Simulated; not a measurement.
# BRh3Ho, PBE: a self-consistent calculation at fixed positions

Program: an electronic-structure code (development build), plane waves with its own PAW datasets. The cell is strained, with displaced atoms. It was generated, and needn't be a real material.

## Input

Lengths are in Å, energies in eV and positions fractional. Keys for the starting density, mixing and convergence are left out.

```yaml
crystal:
  lattice:
    - [4.094601, 0.041308, 0.05785]
    - [0.041308, 4.001955, -0.037972]
    - [0.05785, -0.037972, 4.05222]
  atoms:
    - { symbol: B, position: [0.502253, 0.505656, 0.507112] }
    - { symbol: Rh, position: [0.010246, 0.491061, 0.500387] }
    - { symbol: Rh, position: [0.490787, 0.999229, 0.496482] }
    - { symbol: Rh, position: [0.50099, 0.490611, 0.994287] }
    - { symbol: Ho, position: [0.009331, 0.999327, 0.000631] }
kpoints:
  mp_grid: { grid: [5, 5, 5], shift: [0.5, 0.5, 0.0] }
magnetization:
  spin_polarized: false
scf:
  occupations: { method: fermi_dirac }
  lower_state_search: "off"
hamiltonian:
  pseudopotentials: { kind: paw }
  xc: pbe
basis:
  ecutwfc: 420
```

## Result

- Free energy: -30684.0078 eV per cell, -6136.8016 eV per atom (its zero depends on the PAW datasets)
- Energy extrapolated to zero smearing: -30683.5996 eV per cell
- Valence electrons: 75
- k-points at the start of the run: 63
- Spin: not polarised

Electrons near each atom are the smooth valence density's integral over a sphere (radii in Å: B 1.15, Rh 1.40, Ho 1.40). The spheres may overlap, only waves up to 11 Å⁻¹ are summed, and the values aren't ionic charges.

| Atom | Electrons |
|---|---|
| B 1 | 3.83 |
| Rh 2 | 16.67 |
| Rh 3 | 16.74 |
| Rh 4 | 16.70 |
| Ho 5 | 19.23 |

Long-wave Fourier components of the smooth valence density, as its integral over the cell times exp(-iG·r), in electrons:

| h k l | d, Å | Re | Im |
|---|---|---|---|
| 1 0 0 | 4.093 | 1.08 | -2.46 |
| 0 0 1 | 4.050 | 1.12 | 0.24 |
| 0 1 0 | 4.001 | 1.18 | -1.29 |
| 1 0 1 | 2.921 | 4.11 | 0.30 |
| 1 1 0 | 2.891 | 4.10 | -0.81 |
| 0 1 -1 | 2.874 | 4.09 | 0.67 |
| 1 0 -1 | 2.838 | 4.06 | 0.77 |
| 1 -1 0 | 2.832 | 4.10 | -0.76 |
| 0 1 1 | 2.819 | 4.08 | -0.81 |
| 1 1 1 | 2.360 | 35.3 | 0.80 |
| 1 -1 1 | 2.358 | 35.2 | -1.37 |
| 1 1 -1 | 2.346 | 35.1 | -0.14 |
| 1 -1 -1 | 2.285 | 34.0 | -2.22 |
| 2 0 0 | 2.046 | 30.6 | -1.32 |

This state isn't known to be the ground state.
